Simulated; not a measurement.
# Na4Ag2As2, r2SCAN: a self-consistent calculation at fixed positions

Program: an electronic-structure code (development build), plane waves with its own PAW datasets. The cell is a crystal's, with a point defect. It was generated, and needn't be a real material.

## Input

Lengths are in Å, energies in eV and positions fractional. Keys for the starting density, mixing and convergence are left out.

```yaml
crystal:
  lattice:
    - [4.382008, 3.613156, -0.013628]
    - [4.371354, -3.600432, -0.10419]
    - [0.074926, -0.068783, -5.839849]
  atoms:
    - { symbol: Na, position: [0.692852, 0.951168, 0.721621] }
    - { symbol: Ag, position: [0.303502, 0.023124, 0.233583] }
    - { symbol: Na, position: [0.977251, 0.677613, 0.275563] }
    - { symbol: Na, position: [0.020012, 0.306423, 0.774291] }
    - { symbol: Ag, position: [0.519795, 0.519602, 0.992895] }
    - { symbol: Na, position: [0.50237, 0.478376, 0.505733] }
    - { symbol: As, position: [0.240635, 0.782838, 0.751629] }
    - { symbol: As, position: [0.796967, 0.216792, 0.252104] }
kpoints:
  mp_grid: { grid: [3, 3, 3], shift: [0.0, 0.5, 0.0] }
magnetization:
  spin_polarized: false
scf:
  occupations: { method: fermi_dirac }
  lower_state_search: "off"
hamiltonian:
  pseudopotentials: { kind: paw }
  xc: r2scan
basis:
  ecutwfc: 500
```

## Result

- Free energy: -30893.3376 eV per cell, -3861.6672 eV per atom (its zero depends on the PAW datasets)
- Energy extrapolated to zero smearing: -30893.3312 eV per cell
- Valence electrons: 104
- k-points at the start of the run: 14
- Spin: not polarised

Electrons near each atom are the smooth valence density's integral over a sphere (radii in Å: Na 1.40, Ag 1.40, As 1.40). The spheres may overlap, only waves up to 11 Å⁻¹ are summed, and the values aren't ionic charges.

| Atom | Electrons |
|---|---|
| Na 1 | 8.26 |
| Ag 2 | 17.87 |
| Na 3 | 8.26 |
| Na 4 | 8.25 |
| Ag 5 | 18.20 |
| Na 6 | 8.56 |
| As 7 | 14.13 |
| As 8 | 14.05 |

Long-wave Fourier components of the smooth valence density, as the integral over the cell of the density times exp(-iG·r), in electrons:

| h k l | d, Å | Re | Im |
|---|---|---|---|
| 0 0 1 | 5.837 | 9.06 | -7.83 |
| 1 0 0 | 5.575 | -12.4 | -6.55 |
| 0 1 0 | 5.556 | -1.08 | 0.66 |
| 1 1 0 | 4.375 | 27.5 | -14.1 |
| 0 1 1 | 4.098 | -21.8 | -7.83 |
| 1 0 -1 | 4.036 | -12.0 | -0.20 |
| 1 0 1 | 4.027 | -3.13 | -2.80 |
| 0 1 -1 | 3.955 | 7.24 | 8.45 |
| 1 -1 0 | 3.606 | -6.51 | -5.28 |
| 1 1 1 | 3.546 | 1.60 | -4.75 |
| 1 1 -1 | 3.458 | 11.6 | -11.9 |
| 1 -1 -1 | 3.102 | 30.8 | -2.15 |
| 1 -1 1 | 3.035 | -18.0 | 2.93 |
| 0 0 2 | 2.918 | -31.7 | 0.37 |

This state isn't known to be the ground state.
